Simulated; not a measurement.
# Mg2Se2, PBE: a self-consistent calculation at fixed positions

Program: an electronic-structure code (development build), plane waves with its own PAW datasets. The cell is strained, with displaced atoms. It was generated, and needn't be a real material.

## Input

Lengths are in Å, energies in eV and positions fractional. Keys for the starting density, mixing and convergence are left out.

```yaml
crystal:
  lattice:
    - [-2.758336, 5.477899, 2.732138]
    - [2.672188, 0.021985, 2.60202]
    - [2.790536, 2.803232, -0.096363]
  atoms:
    - { symbol: Mg, position: [0.01541, 0.02739, 0.945053] }
    - { symbol: Mg, position: [0.493157, 0.522146, 0.006656] }
    - { symbol: Se, position: [0.240466, 0.728542, 0.477627] }
    - { symbol: Se, position: [0.756007, 0.235735, 0.484826] }
kpoints:
  mp_grid: { grid: [3, 6, 6], shift: [0.0, 0.5, 0.0] }
magnetization:
  spin_polarized: false
scf:
  occupations: { method: fermi_dirac }
  lower_state_search: "off"
hamiltonian:
  pseudopotentials: { kind: paw }
  xc: pbe
basis:
  ecutwfc: 420
```

## Result

- Free energy: -14790.4798 eV per cell, -3697.6200 eV per atom (its zero depends on the PAW datasets)
- Energy extrapolated to zero smearing: -14790.4798 eV per cell
- Valence electrons: 52
- k-points at the start of the run: 54
- Spin: not polarised

Electrons near each atom are the smooth valence density's integral over a sphere (radii in Å: Mg 1.40, Se 1.40). The spheres may overlap, only waves up to 11 Å⁻¹ are summed, and the values aren't ionic charges.

| Atom | Electrons |
|---|---|
| Mg 1 | 8.96 |
| Mg 2 | 8.88 |
| Se 3 | 15.23 |
| Se 4 | 15.15 |

Long-wave Fourier components of the smooth valence density, as its integral over the cell times exp(-iG·r), in electrons:

| h k l | d, Å | Re | Im |
|---|---|---|---|
| 1 0 0 | 6.354 | 1.40 | -1.18 |
| 1 0 1 | 3.376 | -1.89 | 1.61 |
| 0 1 1 | 3.275 | 1.06 | 2.82 |
| 0 0 1 | 3.259 | -8.81 | -0.55 |
| 0 1 0 | 3.199 | -0.54 | -0.28 |
| 2 0 0 | 3.177 | -8.35 | -1.29 |
| 1 1 1 | 3.107 | -7.43 | -5.83 |
| 1 -1 0 | 3.076 | -8.01 | 4.13 |
| 2 0 1 | 2.765 | 33.8 | 4.19 |
| 1 -1 -1 | 2.748 | 33.2 | -4.76 |
| 1 1 0 | 2.679 | 33.1 | 0.03 |
| 1 0 -1 | 2.581 | -1.10 | -3.33 |
| 2 -1 0 | 2.475 | -1.24 | -1.44 |
| 2 1 1 | 2.473 | -2.60 | -0.17 |

This state isn't known to be the ground state.
